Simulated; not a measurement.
# Li2Mn4O8, a composed functional: a self-consistent calculation at fixed positions

Program: an electronic-structure code (development build), plane waves with its own PAW datasets. The cell matches entry 1513997 of the Crystallography Open Database, at 1.010 times its volume per atom.

## Input

Lengths are in Å, energies in eV and positions fractional. Keys for the starting density, mixing and convergence are left out.

```yaml
crystal:
  lattice:
    - [0.0, 4.12375068, 4.12375068]
    - [4.12375068, 0.0, 4.12375068]
    - [4.12375068, 4.12375068, 0.0]
  atoms:
    - { symbol: Li, position: [0.125, 0.125, 0.125] }
    - { symbol: Li, position: [0.875, 0.875, 0.875] }
    - { symbol: Mn, position: [0.5, 0.5, 0.5] }
    - { symbol: Mn, position: [0.0, 0.5, 0.5] }
    - { symbol: Mn, position: [0.5, 0.5, 0.0] }
    - { symbol: Mn, position: [0.5, 0.0, 0.5] }
    - { symbol: O, position: [0.2632, 0.2632, 0.2632] }
    - { symbol: O, position: [0.2896, 0.7368, 0.7368] }
    - { symbol: O, position: [0.2632, 0.2632, 0.7104] }
    - { symbol: O, position: [0.7368, 0.2896, 0.7368] }
    - { symbol: O, position: [0.7104, 0.2632, 0.2632] }
    - { symbol: O, position: [0.7368, 0.7368, 0.7368] }
    - { symbol: O, position: [0.2632, 0.7104, 0.2632] }
    - { symbol: O, position: [0.7368, 0.7368, 0.2896] }
kpoints:
  mp_grid: { grid: [4, 4, 4], shift: [0.0, 0.0, 0.0] }
magnetization:
  spin_polarized: false
scf:
  occupations: { method: fermi_dirac, width: 0.0153 }
  lower_state_search: "off"
hamiltonian:
  pseudopotentials: { kind: paw }
  xc: { exchange: b88, correlation: lyp }
basis:
  ecutwfc: 420
```

## Result

- Free energy: -20592.8268 eV per cell, -1470.9162 eV per atom (its zero depends on the PAW datasets)
- Energy extrapolated to zero smearing: -20592.8098 eV per cell
- Valence electrons: 114
- k-points at the start of the run: 8
- Spin: not polarised

Electrons near each atom are the smooth valence density's integral over a sphere (radii in Å: Li 1.40, Mn 1.40, O 0.95). The spheres may overlap, only waves up to 11 Å⁻¹ are summed, and the values aren't ionic charges.

| Atom | Electrons |
|---|---|
| Li 1 | 3.48 |
| Li 2 | 3.48 |
| Mn 3 | 15.45 |
| Mn 4 | 15.45 |
| Mn 5 | 15.45 |
| Mn 6 | 15.45 |
| O 7 | 5.70 |
| O 8 | 5.70 |
| O 9 | 5.70 |
| O 10 | 5.70 |
| O 11 | 5.70 |
| O 12 | 5.70 |
| O 13 | 5.70 |
| O 14 | 5.70 |

Long-wave Fourier components of the smooth valence density, as its integral over the cell times exp(-iG·r), in electrons:

| h k l | d, Å | Re | Im |
|---|---|---|---|
| 0 0 1 | 4.762 | -27.1 | 0.00 |
| 0 1 0 | 4.762 | -27.1 | 0.00 |
| 1 0 0 | 4.762 | -27.1 | 0.00 |
| 1 1 1 | 4.762 | 27.1 | 0.00 |
| 0 1 -1 | 2.916 | 4.65 | 0.00 |
| 1 0 -1 | 2.916 | 4.65 | 0.00 |
| 1 1 2 | 2.916 | -4.65 | 0.00 |
| 1 2 1 | 2.916 | -4.65 | 0.00 |
| 1 -1 0 | 2.916 | 4.65 | 0.00 |
| 2 1 1 | 2.916 | -4.65 | 0.00 |
| 1 1 -1 | 2.487 | 19.2 | 0.00 |
| 1 2 0 | 2.487 | -19.2 | 0.00 |
| 1 2 2 | 2.487 | -19.2 | 0.00 |
| 2 1 0 | 2.487 | -19.2 | 0.00 |

This state isn't known to be the ground state.
